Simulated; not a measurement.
# Br4Se4, PBE: a self-consistent calculation at fixed positions

Program: an electronic-structure code (development build), plane waves with its own PAW datasets. The cell is strained, with displaced atoms. It was generated, and needn't be a real material.

## Input

Lengths are in Å, energies in eV and positions fractional. Keys for the starting density, mixing and convergence are left out.

```yaml
crystal:
  lattice:
    - [-13.988763, -0.015004, -0.004123]
    - [-0.002818, -3.395364, 2.668418]
    - [0.004374, 3.388894, 2.660198]
  atoms:
    - { symbol: Br, position: [0.834015, 0.94907, 0.041278] }
    - { symbol: Br, position: [0.144437, 0.101324, 0.931399] }
    - { symbol: Br, position: [0.648962, 0.450567, 0.551406] }
    - { symbol: Br, position: [0.334855, 0.610567, 0.467421] }
    - { symbol: Se, position: [0.955503, 0.16594, 0.450611] }
    - { symbol: Se, position: [0.048831, 0.466548, 0.232376] }
    - { symbol: Se, position: [0.547548, 0.718687, 0.936783] }
    - { symbol: Se, position: [0.463662, 0.954853, 0.675049] }
kpoints:
  mp_grid: { grid: [2, 4, 4], shift: [0.0, 0.0, 0.5] }
magnetization:
  spin_polarized: false
scf:
  occupations: { method: fermi_dirac }
  lower_state_search: "off"
hamiltonian:
  pseudopotentials: { kind: paw }
  xc: pbe
basis:
  ecutwfc: 420
```

## Result

- Free energy: -33008.5537 eV per cell, -4126.0692 eV per atom (its zero depends on the PAW datasets)
- Energy extrapolated to zero smearing: -33008.5535 eV per cell
- Valence electrons: 92
- k-points at the start of the run: 16
- Spin: not polarised

Electrons near each atom are the smooth valence density's integral over a sphere (radii in Å: Br 1.40, Se 1.40). The spheres may overlap, only waves up to 11 Å⁻¹ are summed, and the values aren't ionic charges.

| Atom | Electrons |
|---|---|
| Br 1 | 6.00 |
| Br 2 | 6.14 |
| Br 3 | 6.09 |
| Br 4 | 6.05 |
| Se 5 | 15.00 |
| Se 6 | 15.17 |
| Se 7 | 15.35 |
| Se 8 | 15.28 |

Long-wave Fourier components of the smooth valence density, as its integral over the cell times exp(-iG·r), in electrons:

| h k l | d, Å | Re | Im |
|---|---|---|---|
| 1 0 0 | 13.989 | -0.11 | 0.80 |
| 2 0 0 | 6.994 | 40.6 | -3.41 |
| 3 0 0 | 4.663 | -1.49 | 0.82 |
| 0 1 0 | 4.196 | 3.82 | 2.64 |
| 0 0 1 | 4.186 | -4.95 | 0.95 |
| 1 1 0 | 4.020 | -7.32 | -27.2 |
| 1 -1 0 | 4.018 | -6.56 | 31.9 |
| 1 0 -1 | 4.012 | -5.72 | 32.7 |
| 1 0 1 | 4.008 | -7.92 | -29.1 |
| 2 1 0 | 3.599 | 6.69 | 18.2 |
| 2 -1 0 | 3.596 | 1.05 | 16.0 |
| 2 0 -1 | 3.594 | -1.22 | -15.8 |
| 2 0 1 | 3.589 | -6.99 | -14.4 |
| 4 0 0 | 3.497 | 10.7 | -4.65 |

This state isn't known to be the ground state.
